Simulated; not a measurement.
# Sb2Gd2Te2, PBE: a self-consistent calculation at fixed positions

Program: an electronic-structure code (development build), plane waves with its own PAW datasets. The cell is a known structure type with other elements put in, then strained and with its atoms displaced. It was generated, and needn't be a real material.

## Input

Lengths are in Å, energies in eV and positions fractional. Keys for the starting density, mixing and convergence are left out.

```yaml
crystal:
  lattice:
    - [4.306463, -0.026766, 0.007932]
    - [-0.026766, 4.318189, 0.032957]
    - [0.016784, 0.069732, 9.117207]
  atoms:
    - { symbol: Sb, position: [0.021664, 0.998672, 0.997527] }
    - { symbol: Sb, position: [0.500887, 0.498178, 0.998386] }
    - { symbol: Gd, position: [0.003613, 0.51095, 0.281608] }
    - { symbol: Gd, position: [0.49249, 0.000491, 0.718958] }
    - { symbol: Te, position: [0.995052, 0.502475, 0.622576] }
    - { symbol: Te, position: [0.510617, 0.992705, 0.383065] }
kpoints:
  mp_grid: { grid: [4, 4, 2], shift: [0.0, 0.0, 0.0] }
magnetization:
  spin_polarized: false
scf:
  occupations: { method: fermi_dirac }
  lower_state_search: "off"
hamiltonian:
  pseudopotentials: { kind: paw }
  xc: pbe
basis:
  ecutwfc: 420
```

## Result

- Free energy: -45585.8045 eV per cell, -7597.6341 eV per atom (its zero depends on the PAW datasets)
- Energy extrapolated to zero smearing: -45584.9619 eV per cell
- Valence electrons: 98
- k-points at the start of the run: 20
- Spin: not polarised

Electrons near each atom are the smooth valence density's integral over a sphere (radii in Å: Sb 1.40, Gd 1.40, Te 1.40). The spheres may overlap, only waves up to 11 Å⁻¹ are summed, and the values aren't ionic charges.

| Atom | Electrons |
|---|---|
| Sb 1 | 13.11 |
| Sb 2 | 13.11 |
| Gd 3 | 15.82 |
| Gd 4 | 15.84 |
| Te 5 | 14.19 |
| Te 6 | 14.19 |

Long-wave Fourier components of the smooth valence density, as its integral over the cell times exp(-iG·r), in electrons:

| h k l | d, Å | Re | Im |
|---|---|---|---|
| 0 0 1 | 9.116 | -0.41 | 0.76 |
| 0 0 2 | 4.558 | -0.69 | 0.63 |
| 0 1 0 | 4.318 | 0.03 | 1.60 |
| 1 0 0 | 4.306 | -0.08 | -1.23 |
| 0 1 1 | 3.925 | 0.90 | 8.55 |
| 1 0 1 | 3.899 | 0.71 | -11.2 |
| 1 0 -1 | 3.888 | -0.48 | 7.08 |
| 0 1 -1 | 3.879 | -1.35 | -9.91 |
| 0 1 2 | 3.159 | 0.03 | 10.7 |
| 1 0 2 | 3.136 | -1.15 | -11.5 |
| 1 0 -2 | 3.124 | -0.35 | 10.6 |
| 0 1 -2 | 3.111 | 1.22 | -11.8 |
| 1 -1 0 | 3.068 | -22.5 | -1.87 |
| 0 0 3 | 3.039 | 41.5 | -0.02 |

This state isn't known to be the ground state.
